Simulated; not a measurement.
# W8Mg8, a composed functional: a self-consistent calculation at fixed positions

Program: an electronic-structure code (development build), plane waves with its own PAW datasets. The cell is a slab in vacuum. It was generated, and needn't be a real material.

## Input

Lengths are in Å, energies in eV and positions fractional. Keys for the starting density, mixing and convergence are left out.

```yaml
crystal:
  lattice:
    - [4.776592, 0.0, 0.0]
    - [-0.033241, 7.516963, 0.0]
    - [0.0, 0.0, 30.68012212]
  atoms:
    - { symbol: W, position: [0.990197, 0.306573, 0.29654005] }
    - { symbol: W, position: [0.971823, 0.738523, 0.41795092] }
    - { symbol: W, position: [0.970398, 0.171883, 0.54497409] }
    - { symbol: W, position: [0.048012, 0.615807, 0.66566101] }
    - { symbol: W, position: [0.995182, 0.886509, 0.27705235] }
    - { symbol: W, position: [0.983339, 0.32064, 0.40913124] }
    - { symbol: W, position: [0.020164, 0.747566, 0.51593396] }
    - { symbol: W, position: [0.022276, 0.163956, 0.64268645] }
    - { symbol: Mg, position: [0.541719, 0.994113, 0.35865897] }
    - { symbol: Mg, position: [0.532009, 0.461479, 0.48285597] }
    - { symbol: Mg, position: [0.463764, 0.883829, 0.60048127] }
    - { symbol: Mg, position: [0.468476, 0.302158, 0.72294765] }
    - { symbol: Mg, position: [0.497076, 0.614605, 0.34677287] }
    - { symbol: Mg, position: [0.495904, 0.017569, 0.46620246] }
    - { symbol: Mg, position: [0.50693, 0.455421, 0.58814509] }
    - { symbol: Mg, position: [0.501754, 0.896814, 0.70686834] }
kpoints:
  mp_grid: { grid: [4, 3, 1], shift: [0.0, 0.0, 0.0] }
magnetization:
  spin_polarized: false
scf:
  occupations: { method: fermi_dirac }
  lower_state_search: "off"
hamiltonian:
  pseudopotentials: { kind: paw }
  xc: { exchange: rpw86, correlation: lyp }
efield:
  axis: 3
  dipole_correction: true
basis:
  ecutwfc: 420
```

## Result

- Free energy: -99002.7952 eV per cell, -6187.6747 eV per atom (its zero depends on the PAW datasets)
- Energy extrapolated to zero smearing: -99002.2267 eV per cell
- Valence electrons: 192
- k-points at the start of the run: 7
- Spin: not polarised

Electrons near each atom are the smooth valence density's integral over a sphere (radii in Å: W 1.40, Mg 1.40). The spheres may overlap, only waves up to 11 Å⁻¹ are summed, and the values aren't ionic charges.

| Atom | Electrons |
|---|---|
| W 1 | 11.77 |
| W 2 | 11.85 |
| W 3 | 11.82 |
| W 4 | 11.79 |
| W 5 | 11.79 |
| W 6 | 11.79 |
| W 7 | 11.83 |
| W 8 | 11.84 |
| Mg 9 | 8.70 |
| Mg 10 | 8.71 |
| Mg 11 | 8.69 |
| Mg 12 | 8.70 |
| Mg 13 | 8.69 |
| Mg 14 | 8.68 |
| Mg 15 | 8.68 |
| Mg 16 | 8.72 |

Long-wave Fourier components of the smooth valence density, as its integral over the cell times exp(-iG·r), in electrons:

| h k l | d, Å | Re | Im |
|---|---|---|---|
| 0 0 1 | 30.680 | -125 | -1.81 |
| 0 0 2 | 15.340 | 6.52 | -0.61 |
| 0 0 3 | 10.227 | 38.3 | 1.61 |
| 0 0 4 | 7.670 | -3.19 | 3.40 |
| 0 1 0 | 7.517 | 6.55 | 0.35 |
| 0 1 1 | 7.301 | 4.37 | -4.15 |
| 0 1 -1 | 7.301 | -6.77 | 0.06 |
| 0 1 2 | 6.750 | -10.1 | 0.78 |
| 0 1 -2 | 6.750 | -0.38 | 6.92 |
| 0 0 5 | 6.136 | -23.1 | -7.24 |
| 0 1 3 | 6.057 | 5.06 | 6.23 |
| 0 1 -3 | 6.057 | -2.49 | -10.1 |
| 0 1 4 | 5.369 | -0.98 | -5.10 |
| 0 1 -4 | 5.369 | 12.5 | 4.17 |

This state isn't known to be the ground state.
